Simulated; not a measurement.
# NaB, r2SCAN: a self-consistent calculation at fixed positions

Program: an electronic-structure code (development build), plane waves with its own PAW datasets. The cell is a known structure type with other elements put in, at an estimated volume. It was generated, and needn't be a real material.

## Input

Lengths are in Å, energies in eV and positions fractional. Keys for the starting density, mixing and convergence are left out.

```yaml
crystal:
  lattice:
    - [0.0, 2.335358, 2.335358]
    - [2.335358, 0.0, 2.335358]
    - [2.335358, 2.335358, 0.0]
  atoms:
    - { symbol: Na, position: [0.0, 0.0, 0.0] }
    - { symbol: B, position: [0.5, 0.5, 0.5] }
kpoints:
  mp_grid: { grid: [7, 7, 7], shift: [0.0, 0.0, 0.0] }
magnetization:
  spin_polarized: false
scf:
  occupations: { method: cold, width: 0.0223 }
  lower_state_search: "off"
hamiltonian:
  pseudopotentials: { kind: paw }
  xc: r2scan
basis:
  ecutwfc: 500
```

## Result

- Free energy: -1640.6756 eV per cell, -820.3378 eV per atom (its zero depends on the PAW datasets)
- Energy extrapolated to zero smearing: -1640.6755 eV per cell
- Valence electrons: 12
- k-points at the start of the run: 20
- Spin: not polarised

Electrons near each atom are the smooth valence density's integral over a sphere (radii in Å: Na 1.40, B 1.15). The spheres may overlap, only waves up to 11 Å⁻¹ are summed, and the values aren't ionic charges.

| Atom | Electrons |
|---|---|
| Na 1 | 8.89 |
| B 2 | 2.28 |

Long-wave Fourier components of the smooth valence density, as its integral over the cell times exp(-iG·r), in electrons:

| h k l | d, Å | Re | Im |
|---|---|---|---|
| 0 0 1 | 2.697 | 5.32 | 0.00 |
| 0 1 0 | 2.697 | 5.32 | 0.00 |
| 1 0 0 | 2.697 | 5.32 | 0.00 |
| 1 1 1 | 2.697 | 5.32 | 0.00 |
| 0 1 1 | 2.335 | 6.57 | 0.00 |
| 1 0 1 | 2.335 | 6.57 | 0.00 |
| 1 1 0 | 2.335 | 6.57 | 0.00 |
| 0 1 -1 | 1.651 | 4.63 | 0.00 |
| 1 0 -1 | 1.651 | 4.63 | 0.00 |
| 1 1 2 | 1.651 | 4.63 | 0.00 |
| 1 2 1 | 1.651 | 4.63 | 0.00 |
| 1 -1 0 | 1.651 | 4.63 | 0.00 |
| 2 1 1 | 1.651 | 4.63 | 0.00 |
| 0 1 2 | 1.408 | 3.66 | 0.00 |

This state isn't known to be the ground state.
